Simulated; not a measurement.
# Ba2V2F8, RPBE: a self-consistent calculation at fixed positions

Program: an electronic-structure code (development build), plane waves with its own PAW datasets. The cell is a known structure type with other elements put in, at an estimated volume. It was generated, and needn't be a real material.

## Input

Lengths are in Å, energies in eV and positions fractional. Keys for the starting density, mixing and convergence are left out.

```yaml
crystal:
  lattice:
    - [4.15656295, 0.0, 0.0]
    - [2.07828148, -7.19995426, 0.0]
    - [0.0, 0.0, -5.78668443]
  atoms:
    - { symbol: Ba, position: [0.85232, 0.29536, 0.53862] }
    - { symbol: Ba, position: [0.14768, 0.70464, 0.03862] }
    - { symbol: V, position: [0.41301, 0.17398, 0.0] }
    - { symbol: V, position: [0.58699, 0.82602, 0.5] }
    - { symbol: F, position: [0.302, 0.396, 0.8003] }
    - { symbol: F, position: [0.698, 0.604, 0.3003] }
    - { symbol: F, position: [0.3331, 0.3338, 0.2708] }
    - { symbol: F, position: [0.6669, 0.6662, 0.7708] }
    - { symbol: F, position: [0.4709, 0.0582, 0.6744] }
    - { symbol: F, position: [0.5291, 0.9418, 0.1744] }
    - { symbol: F, position: [0.9225, 0.155, 0.9874] }
    - { symbol: F, position: [0.0775, 0.845, 0.4874] }
kpoints:
  mp_grid: { grid: [5, 3, 3], shift: [0.5, 0.5, 0.5] }
magnetization:
  spin_polarized: false
scf:
  occupations: { method: fermi_dirac, width: 0.0546 }
  lower_state_search: "off"
hamiltonian:
  pseudopotentials: { kind: paw }
  xc: rpbe
basis:
  ecutwfc: 420
```

## Result

- Free energy: -24246.9620 eV per cell, -2020.5802 eV per atom (its zero depends on the PAW datasets)
- Energy extrapolated to zero smearing: -24246.8311 eV per cell
- Valence electrons: 102
- k-points at the start of the run: 16
- Spin: not polarised

Electrons near each atom are the smooth valence density's integral over a sphere (radii in Å: Ba 1.40, V 1.40, F 0.96). The spheres may overlap, only waves up to 11 Å⁻¹ are summed, and the values aren't ionic charges.

| Atom | Electrons |
|---|---|
| Ba 1 | 7.39 |
| Ba 2 | 7.39 |
| V 3 | 12.74 |
| V 4 | 12.74 |
| F 5 | 6.77 |
| F 6 | 6.77 |
| F 7 | 6.77 |
| F 8 | 6.77 |
| F 9 | 6.78 |
| F 10 | 6.78 |
| F 11 | 6.74 |
| F 12 | 6.74 |

Long-wave Fourier components of the smooth valence density, as its integral over the cell times exp(-iG·r), in electrons:

| h k l | d, Å | Re | Im |
|---|---|---|---|
| 0 1 0 | 7.200 | 9.02 | 0.00 |
| 0 1 1 | 4.511 | 4.07 | -16.8 |
| 0 1 -1 | 4.511 | -4.07 | -16.8 |
| 1 0 0 | 3.994 | -21.9 | 0.00 |
| 1 1 0 | 3.994 | -21.9 | 0.00 |
| 0 2 0 | 3.600 | -17.0 | 0.00 |
| 1 0 1 | 3.287 | 0.35 | -11.3 |
| 1 0 -1 | 3.287 | -0.35 | -11.3 |
| 1 1 1 | 3.287 | -0.35 | 11.3 |
| 1 1 -1 | 3.287 | 0.35 | 11.3 |
| 1 2 0 | 3.142 | 6.50 | 0.00 |
| 1 -1 0 | 3.142 | 6.50 | 0.00 |
| 0 2 1 | 3.057 | 5.91 | -22.5 |
| 0 2 -1 | 3.057 | -5.91 | -22.5 |

This state isn't known to be the ground state.
